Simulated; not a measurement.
# Li2Rh2Sn8, a composed functional: a self-consistent calculation at fixed positions

Program: an electronic-structure code (development build), plane waves with its own PAW datasets. The cell is strained, with displaced atoms. It was generated, and needn't be a real material.

## Input

Lengths are in Å, energies in eV and positions fractional. Keys for the starting density, mixing and convergence are left out.

```yaml
crystal:
  lattice:
    - [0.012777, 6.679536, -0.009539]
    - [6.71785, 0.012777, -0.025355]
    - [3.387184, 3.354385, -5.7029]
  atoms:
    - { symbol: Li, position: [0.042237, 0.048531, 0.981047] }
    - { symbol: Li, position: [0.513021, 0.468973, 0.988813] }
    - { symbol: Rh, position: [0.304233, 0.224755, 0.48439] }
    - { symbol: Rh, position: [0.756371, 0.782323, 0.443438] }
    - { symbol: Sn, position: [0.694667, 0.500193, 0.280086] }
    - { symbol: Sn, position: [0.542329, 0.092295, 0.228205] }
    - { symbol: Sn, position: [0.032126, 0.190869, 0.264435] }
    - { symbol: Sn, position: [0.227462, 0.773341, 0.226308] }
    - { symbol: Sn, position: [0.801907, 0.322385, 0.70817] }
    - { symbol: Sn, position: [0.991777, 0.825196, 0.684927] }
    - { symbol: Sn, position: [0.470932, 0.955359, 0.728482] }
    - { symbol: Sn, position: [0.306426, 0.473223, 0.71824] }
kpoints:
  mp_grid: { grid: [3, 3, 3], shift: [0.0, 0.5, 0.0] }
magnetization:
  spin_polarized: false
scf:
  occupations: { method: methfessel_paxton, width: 0.011 }
  lower_state_search: "off"
hamiltonian:
  pseudopotentials: { kind: paw }
  xc: { exchange: r2scan, correlation: pbesol }
basis:
  ecutwfc: 500
```

## Result

- Free energy: -61640.6869 eV per cell, -5136.7239 eV per atom (its zero depends on the PAW datasets)
- Energy extrapolated to zero smearing: -61640.6869 eV per cell
- Valence electrons: 152
- k-points at the start of the run: 14
- Spin: not polarised

Electrons near each atom are the smooth valence density's integral over a sphere (radii in Å: Li 1.40, Rh 1.40, Sn 1.40). The spheres may overlap, only waves up to 11 Å⁻¹ are summed, and the values aren't ionic charges.

| Atom | Electrons |
|---|---|
| Li 1 | 2.94 |
| Li 2 | 2.93 |
| Rh 3 | 16.57 |
| Rh 4 | 16.33 |
| Sn 5 | 12.29 |
| Sn 6 | 12.45 |
| Sn 7 | 12.32 |
| Sn 8 | 12.24 |
| Sn 9 | 12.19 |
| Sn 10 | 12.23 |
| Sn 11 | 12.30 |
| Sn 12 | 12.24 |

Long-wave Fourier components of the smooth valence density, as its integral over the cell times exp(-iG·r), in electrons:

| h k l | d, Å | Re | Im |
|---|---|---|---|
| 0 1 1 | 5.803 | -4.54 | -5.46 |
| 1 0 1 | 5.766 | 5.04 | -2.84 |
| 0 1 0 | 5.764 | 9.27 | -5.92 |
| 1 0 0 | 5.752 | -6.78 | -0.88 |
| 0 0 1 | 5.685 | -35.3 | -7.41 |
| 1 1 1 | 4.746 | 9.06 | -4.83 |
| 1 -1 0 | 4.728 | 8.74 | -12.9 |
| 1 1 2 | 3.656 | -16.7 | -4.15 |
| 1 -1 -1 | 3.641 | -14.5 | 10.3 |
| 1 1 0 | 3.630 | -8.70 | 0.26 |
| 1 -1 1 | 3.629 | -27.4 | 0.72 |
| 0 2 1 | 3.359 | -7.56 | 6.40 |
| 2 0 1 | 3.340 | -7.10 | -4.97 |
| 0 1 2 | 3.312 | 0.25 | -1.61 |

This state isn't known to be the ground state.
